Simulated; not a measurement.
# Tb2P2, a composed functional: a self-consistent calculation at fixed positions

Program: an electronic-structure code (development build), plane waves with its own PAW datasets. The cell is strained, with displaced atoms. It was generated, and needn't be a real material.

## Input

Lengths are in Å, energies in eV and positions fractional. Keys for the starting density, mixing and convergence are left out.

```yaml
crystal:
  lattice:
    - [-2.991534, 5.875911, 2.927784]
    - [2.953647, -0.002976, 2.895848]
    - [2.930538, 2.897391, 0.020133]
  atoms:
    - { symbol: Tb, position: [0.970883, 0.000255, 0.01295], spin: 6.0 }
    - { symbol: Tb, position: [0.501374, 0.527602, 0.950283], spin: -6.0 }
    - { symbol: P, position: [0.255525, 0.756914, 0.464937], spin: 0.0 }
    - { symbol: P, position: [0.775763, 0.27646, 0.472249], spin: 0.0 }
kpoints:
  mp_grid: { grid: [3, 5, 5], shift: [0, 0, 0] }
magnetization:
  spin_polarized: true
scf:
  occupations: { method: fermi_dirac, width: 0.0318 }
hamiltonian:
  pseudopotentials: { kind: paw }
  xc:
    exchange: pbe
    correlation: pbe
    exx: { coeff: 0.326, omega: 0.121 }
basis:
  ecutwfc: 420
```

## Result

- Free energy: -21411.8085 eV per cell, -5352.9521 eV per atom (its zero depends on the PAW datasets)
- Energy extrapolated to zero smearing: -21411.8085 eV per cell
- Valence electrons: 48
- k-points at the start of the run: 38
- Spin: collinear
- Total spin moment of the cell: about 0.0 μB

Electrons near each atom are the smooth valence density's integral over a sphere (radii in Å: Tb 1.40, P 1.39). The spheres may overlap, only waves up to 11 Å⁻¹ are summed, and the values aren't ionic charges. The spin moments are the program's own, from other spheres that don't overlap.

| Atom | Electrons | Spin moment, μB |
|---|---|---|
| Tb 1 | 16.63 | 6.02 |
| Tb 2 | 16.53 | -6.04 |
| P 3 | 4.52 | 0.01 |
| P 4 | 4.70 | 0.00 |

Long-wave Fourier components of the smooth valence density, as its integral over the cell times exp(-iG·r), in electrons:

| h k l | d, Å | Re | Im |
|---|---|---|---|
| 1 0 0 | 6.803 | 0.28 | 3.08 |
| 0 1 1 | 3.541 | 0.54 | -2.78 |
| 1 0 1 | 3.494 | 0.10 | -2.58 |
| 0 1 0 | 3.493 | -0.10 | 2.19 |
| 2 0 0 | 3.401 | 19.5 | 5.25 |
| 1 -1 0 | 3.376 | 19.8 | 4.32 |
| 1 1 1 | 3.372 | 20.1 | 2.91 |
| 0 0 1 | 3.341 | 19.6 | 1.87 |
| 1 -1 -1 | 2.951 | 25.6 | 0.60 |
| 2 0 1 | 2.918 | 24.8 | 6.33 |
| 1 1 0 | 2.894 | 25.1 | -0.73 |
| 2 -1 0 | 2.704 | -0.74 | 2.14 |
| 2 1 1 | 2.679 | -0.90 | 1.68 |
| 1 0 -1 | 2.668 | 0.08 | 6.03 |

This state isn't known to be the ground state. An open f shell has many self-consistent states, and a run often ends in a higher one.
